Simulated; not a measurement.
# Sb6Pb8, r2SCAN: a self-consistent calculation at fixed positions

Program: an electronic-structure code (development build), plane waves with its own PAW datasets. The cell is a known structure type with other elements put in, at an estimated volume. It was generated, and needn't be a real material.

## Input

Lengths are in Å, energies in eV and positions fractional. Keys for the starting density, mixing and convergence are left out.

```yaml
crystal:
  lattice:
    - [-4.666729, 4.666729, 4.666729]
    - [4.666729, -4.666729, 4.666729]
    - [4.666729, 4.666729, -4.666729]
  atoms:
    - { symbol: Sb, position: [0.25, 0.625, 0.375] }
    - { symbol: Sb, position: [0.375, 0.25, 0.625] }
    - { symbol: Sb, position: [0.75, 0.875, 0.125] }
    - { symbol: Sb, position: [0.125, 0.75, 0.875] }
    - { symbol: Sb, position: [0.625, 0.375, 0.25] }
    - { symbol: Sb, position: [0.875, 0.125, 0.75] }
    - { symbol: Pb, position: [0.148, 0.148, 0.148] }
    - { symbol: Pb, position: [0.852, 0.5, 0.0] }
    - { symbol: Pb, position: [0.5, 0.0, 0.352] }
    - { symbol: Pb, position: [0.0, 0.852, 0.5] }
    - { symbol: Pb, position: [0.352, 0.5, 0.0] }
    - { symbol: Pb, position: [0.648, 0.648, 0.648] }
    - { symbol: Pb, position: [0.0, 0.352, 0.5] }
    - { symbol: Pb, position: [0.5, 0.0, 0.852] }
kpoints:
  mp_grid: { grid: [3, 3, 3], shift: [0.5, 0.5, 0.5] }
magnetization:
  spin_polarized: false
scf:
  occupations: { method: fermi_dirac, width: 0.0728 }
  lower_state_search: "off"
hamiltonian:
  pseudopotentials: { kind: paw }
  xc: r2scan
basis:
  ecutwfc: 500
```

## Result

- Free energy: -134361.2811 eV per cell, -9597.2344 eV per atom (its zero depends on the PAW datasets)
- Energy extrapolated to zero smearing: -134361.2170 eV per cell
- Valence electrons: 202
- k-points at the start of the run: 4
- Spin: not polarised

Electrons near each atom are the smooth valence density's integral over a sphere (radii in Å: Sb 1.40, Pb 1.40). The spheres may overlap, only waves up to 11 Å⁻¹ are summed, and the values aren't ionic charges.

| Atom | Electrons |
|---|---|
| Sb 1 | 13.12 |
| Sb 2 | 13.12 |
| Sb 3 | 13.12 |
| Sb 4 | 13.12 |
| Sb 5 | 13.12 |
| Sb 6 | 13.12 |
| Pb 7 | 11.97 |
| Pb 8 | 11.97 |
| Pb 9 | 11.97 |
| Pb 10 | 11.97 |
| Pb 11 | 11.97 |
| Pb 12 | 11.97 |
| Pb 13 | 11.97 |
| Pb 14 | 11.97 |

Long-wave Fourier components of the smooth valence density, as its integral over the cell times exp(-iG·r), in electrons:

| h k l | d, Å | Re | Im |
|---|---|---|---|
| 1 0 -2 | 3.810 | 2.52 | -12.3 |
| 1 -2 0 | 3.810 | -2.52 | 12.3 |
| 2 -1 -1 | 3.810 | 2.52 | 12.3 |
| 0 1 1 | 3.810 | -2.52 | 12.3 |
| 0 1 -2 | 3.810 | -2.52 | 12.3 |
| 0 2 -1 | 3.810 | 2.52 | 12.3 |
| 1 0 1 | 3.810 | -2.52 | 12.3 |
| 1 1 0 | 3.810 | -2.52 | 12.3 |
| 1 1 -2 | 3.810 | 2.52 | -12.3 |
| 1 -2 1 | 3.810 | 2.52 | -12.3 |
| 2 0 -1 | 3.810 | -2.52 | -12.3 |
| 2 -1 0 | 3.810 | 2.52 | 12.3 |
| 2 0 -2 | 3.300 | 4.24 | 0.00 |
| 2 -2 0 | 3.300 | 4.24 | 0.00 |

This state isn't known to be the ground state.
